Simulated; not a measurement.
# F2Sr2Se2Cu2, PBE +U: a self-consistent calculation at fixed positions

Program: an electronic-structure code (development build), plane waves with its own PAW datasets. The cell matches entry 1528748 of the Crystallography Open Database, at 0.979 times its volume per atom.

## Input

Lengths are in Å, energies in eV and positions fractional. Keys for the starting density, mixing and convergence are left out.

```yaml
crystal:
  lattice:
    - [4.03394718, 0.0, 0.0]
    - [0.0, 4.03394718, 0.0]
    - [0.0, 0.0, 8.77877454]
  atoms:
    - { symbol: F, position: [0.25, 0.75, 0.5] }
    - { symbol: F, position: [0.75, 0.25, 0.5] }
    - { symbol: Sr, position: [0.25, 0.25, 0.1601] }
    - { symbol: Sr, position: [0.75, 0.75, 0.8399] }
    - { symbol: Se, position: [0.25, 0.25, 0.6708] }
    - { symbol: Se, position: [0.75, 0.75, 0.3292] }
    - { symbol: Cu, position: [0.25, 0.75, 0.0], spin: 1.0 }
    - { symbol: Cu, position: [0.75, 0.25, 0.0], spin: -1.0 }
kpoints:
  mp_grid: { grid: [5, 5, 2], shift: [0.0, 0.0, 0.5] }
magnetization:
  spin_polarized: true
scf:
  occupations: { method: fermi_dirac }
hamiltonian:
  pseudopotentials: { kind: paw }
  xc: pbe
  hubbard: { projectors: atomic, sites: [{ species: Cu, l: d, u_eff: 2.57 }] }
basis:
  ecutwfc: 420
```

## Result

- Free energy: -32885.6147 eV per cell, -4110.7018 eV per atom (its zero depends on the PAW datasets)
- Energy extrapolated to zero smearing: -32885.4707 eV per cell
- Valence electrons: 104
- k-points at the start of the run: 6
- Spin: collinear
- Total spin moment of the cell: about -0.6 μB

Electrons near each atom are the smooth valence density's integral over a sphere (radii in Å: F 0.96, Sr 1.40, Se 1.40, Cu 1.40). The spheres may overlap, only waves up to 11 Å⁻¹ are summed, and the values aren't ionic charges. The spin moments are the program's own, from other spheres that don't overlap.

| Atom | Electrons | Spin moment, μB |
|---|---|---|
| F 1 | 6.57 | -0.07 |
| F 2 | 6.57 | -0.07 |
| Sr 3 | 8.44 | -0.01 |
| Sr 4 | 8.44 | -0.01 |
| Se 5 | 14.59 | -0.11 |
| Se 6 | 14.59 | -0.11 |
| Cu 7 | 18.72 | -0.01 |
| Cu 8 | 18.72 | -0.01 |

Long-wave Fourier components of the smooth valence density, as its integral over the cell times exp(-iG·r), in electrons:

| h k l | d, Å | Re | Im |
|---|---|---|---|
| 0 0 1 | 8.779 | 18.0 | 0.00 |
| 0 0 2 | 4.389 | 25.8 | 0.00 |
| 0 1 1 | 3.666 | 11.7 | 0.00 |
| 0 1 -1 | 3.666 | -11.7 | 0.00 |
| 1 0 1 | 3.666 | 11.7 | 0.00 |
| 1 0 -1 | 3.666 | -11.7 | 0.00 |
| 0 1 2 | 2.970 | -26.2 | 0.00 |
| 0 1 -2 | 2.970 | 26.2 | 0.00 |
| 1 0 2 | 2.970 | -26.2 | 0.00 |
| 1 0 -2 | 2.970 | 26.2 | 0.00 |
| 0 0 3 | 2.926 | 30.3 | 0.00 |
| 1 1 0 | 2.852 | 9.63 | 0.00 |
| 1 -1 0 | 2.852 | -9.63 | 0.00 |
| 1 1 1 | 2.713 | 22.6 | 0.00 |

This state isn't known to be the ground state.
